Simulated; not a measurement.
# RuO3Y, PBE: a self-consistent calculation at fixed positions

Program: an electronic-structure code (development build), plane waves with its own PAW datasets. The cell is a known structure type with other elements put in, at an estimated volume. It was generated, and needn't be a real material.

## Input

Lengths are in Å, energies in eV and positions fractional. Keys for the starting density, mixing and convergence are left out.

```yaml
crystal:
  lattice:
    - [4.01608579, 0.0, 0.0]
    - [0.0, 4.01608579, 0.0]
    - [0.0, 0.0, 4.01608579]
  atoms:
    - { symbol: Ru, position: [0.0, 0.0, 0.0], spin: 2.0 }
    - { symbol: O, position: [0.5, 0.0, 0.0] }
    - { symbol: O, position: [0.0, 0.5, 0.0] }
    - { symbol: O, position: [0.0, 0.0, 0.5] }
    - { symbol: "Y", position: [0.5, 0.5, 0.5] }
kpoints:
  mp_grid: { grid: [5, 5, 5], shift: [0.5, 0.5, 0.5] }
magnetization:
  spin_polarized: true
scf:
  occupations: { method: fermi_dirac }
hamiltonian:
  pseudopotentials: { kind: paw }
  xc: pbe
basis:
  ecutwfc: 420
```

## Result

- Free energy: -11430.5523 eV per cell, -2286.1105 eV per atom (its zero depends on the PAW datasets)
- Energy extrapolated to zero smearing: -11430.4981 eV per cell
- Valence electrons: 45
- k-points at the start of the run: 10
- Spin: collinear
- Total spin moment of the cell: about 0.6 μB

Electrons near each atom are the smooth valence density's integral over a sphere (radii in Å: Ru 1.40, O 0.95, Y 1.40). The spheres may overlap, only waves up to 11 Å⁻¹ are summed, and the values aren't ionic charges. The spin moments are the program's own, from other spheres that don't overlap.

| Atom | Electrons | Spin moment, μB |
|---|---|---|
| Ru 1 | 15.72 | 0.35 |
| O 2 | 5.67 | 0.04 |
| O 3 | 5.67 | 0.04 |
| O 4 | 5.67 | 0.04 |
| Y 5 | 8.52 | 0.00 |

Long-wave Fourier components of the smooth valence density, as the integral over the cell of the density times exp(-iG·r), in electrons:

| h k l | d, Å | Re | Im |
|---|---|---|---|
| 0 0 1 | 4.016 | 10.2 | 0.00 |
| 0 1 0 | 4.016 | 10.2 | 0.00 |
| 1 0 0 | 4.016 | 10.2 | 0.00 |
| 0 1 1 | 2.840 | 9.58 | 0.00 |
| 0 1 -1 | 2.840 | 9.58 | 0.00 |
| 1 0 1 | 2.840 | 9.58 | 0.00 |
| 1 0 -1 | 2.840 | 9.58 | 0.00 |
| 1 1 0 | 2.840 | 9.58 | 0.00 |
| 1 -1 0 | 2.840 | 9.58 | 0.00 |
| 1 1 1 | 2.319 | -7.24 | 0.00 |
| 1 1 -1 | 2.319 | -7.24 | 0.00 |
| 1 -1 1 | 2.319 | -7.24 | 0.00 |
| 1 -1 -1 | 2.319 | -7.24 | 0.00 |
| 0 0 2 | 2.008 | 17.7 | 0.00 |

This state isn't known to be the ground state.
